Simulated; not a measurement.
# Rh4Ti4As3Ge, r2SCAN: a self-consistent calculation at fixed positions

Program: an electronic-structure code (development build), plane waves with its own PAW datasets. The cell is a crystal's, with a point defect. It was generated, and needn't be a real material.

## Input

Lengths are in Å, energies in eV and positions fractional. Keys for the starting density, mixing and convergence are left out.

```yaml
crystal:
  lattice:
    - [6.230313, -0.09616, 0.041896]
    - [-0.057933, 3.785636, -0.029628]
    - [0.048868, -0.057362, 7.300159]
  atoms:
    - { symbol: Rh, position: [0.854413, 0.242169, 0.062041] }
    - { symbol: Rh, position: [0.632683, 0.740979, 0.559634] }
    - { symbol: Rh, position: [0.358001, 0.246236, 0.441578] }
    - { symbol: Rh, position: [0.135419, 0.750254, 0.931949] }
    - { symbol: Ti, position: [0.988436, 0.258429, 0.688783] }
    - { symbol: Ti, position: [0.526704, 0.750289, 0.181471] }
    - { symbol: Ti, position: [0.4634, 0.240932, 0.816633] }
    - { symbol: Ti, position: [0.022327, 0.745793, 0.313828] }
    - { symbol: As, position: [0.255221, 0.266489, 0.126869] }
    - { symbol: Ge, position: [0.25334, 0.752677, 0.623833] }
    - { symbol: As, position: [0.730311, 0.227012, 0.376434] }
    - { symbol: As, position: [0.741065, 0.751364, 0.876694] }
kpoints:
  mp_grid: { grid: [3, 5, 3], shift: [0.0, 0.5, 0.5] }
magnetization:
  spin_polarized: false
scf:
  occupations: { method: fermi_dirac, width: 0.0266 }
  lower_state_search: "off"
hamiltonian:
  pseudopotentials: { kind: paw }
  xc: r2scan
basis:
  ecutwfc: 500
```

## Result

- Free energy: -54585.6281 eV per cell, -4548.8023 eV per atom (its zero depends on the PAW datasets)
- Energy extrapolated to zero smearing: -54585.6203 eV per cell
- Valence electrons: 175
- k-points at the start of the run: 23
- Spin: not polarised

Electrons near each atom are the smooth valence density's integral over a sphere (radii in Å: Rh 1.40, Ti 1.40, As 1.40, Ge 1.40). The spheres may overlap, only waves up to 11 Å⁻¹ are summed, and the values aren't ionic charges.

| Atom | Electrons |
|---|---|
| Rh 1 | 16.71 |
| Rh 2 | 16.78 |
| Rh 3 | 16.82 |
| Rh 4 | 16.71 |
| Ti 5 | 10.96 |
| Ti 6 | 11.04 |
| Ti 7 | 11.00 |
| Ti 8 | 10.89 |
| As 9 | 14.73 |
| Ge 10 | 13.84 |
| As 11 | 14.86 |
| As 12 | 14.76 |

Long-wave Fourier components of the smooth valence density, as its integral over the cell times exp(-iG·r), in electrons:

| h k l | d, Å | Re | Im |
|---|---|---|---|
| 0 0 1 | 7.299 | 0.61 | -0.02 |
| 1 0 0 | 6.228 | -3.31 | -0.64 |
| 1 0 1 | 4.768 | 20.5 | 2.22 |
| 1 0 -1 | 4.707 | 16.9 | -0.17 |
| 0 1 0 | 3.784 | 0.78 | -0.33 |
| 0 0 2 | 3.650 | 12.7 | 1.07 |
| 0 1 -1 | 3.381 | 18.2 | 0.78 |
| 0 1 1 | 3.338 | -19.3 | -0.16 |
| 1 -1 0 | 3.279 | 1.10 | 1.46 |
| 1 1 0 | 3.191 | -2.25 | 2.89 |
| 1 0 2 | 3.167 | -15.5 | 1.81 |
| 1 0 -2 | 3.131 | 11.6 | 1.37 |
| 2 0 0 | 3.114 | -19.7 | -3.22 |
| 1 -1 1 | 3.014 | 0.36 | 1.43 |

This state isn't known to be the ground state.
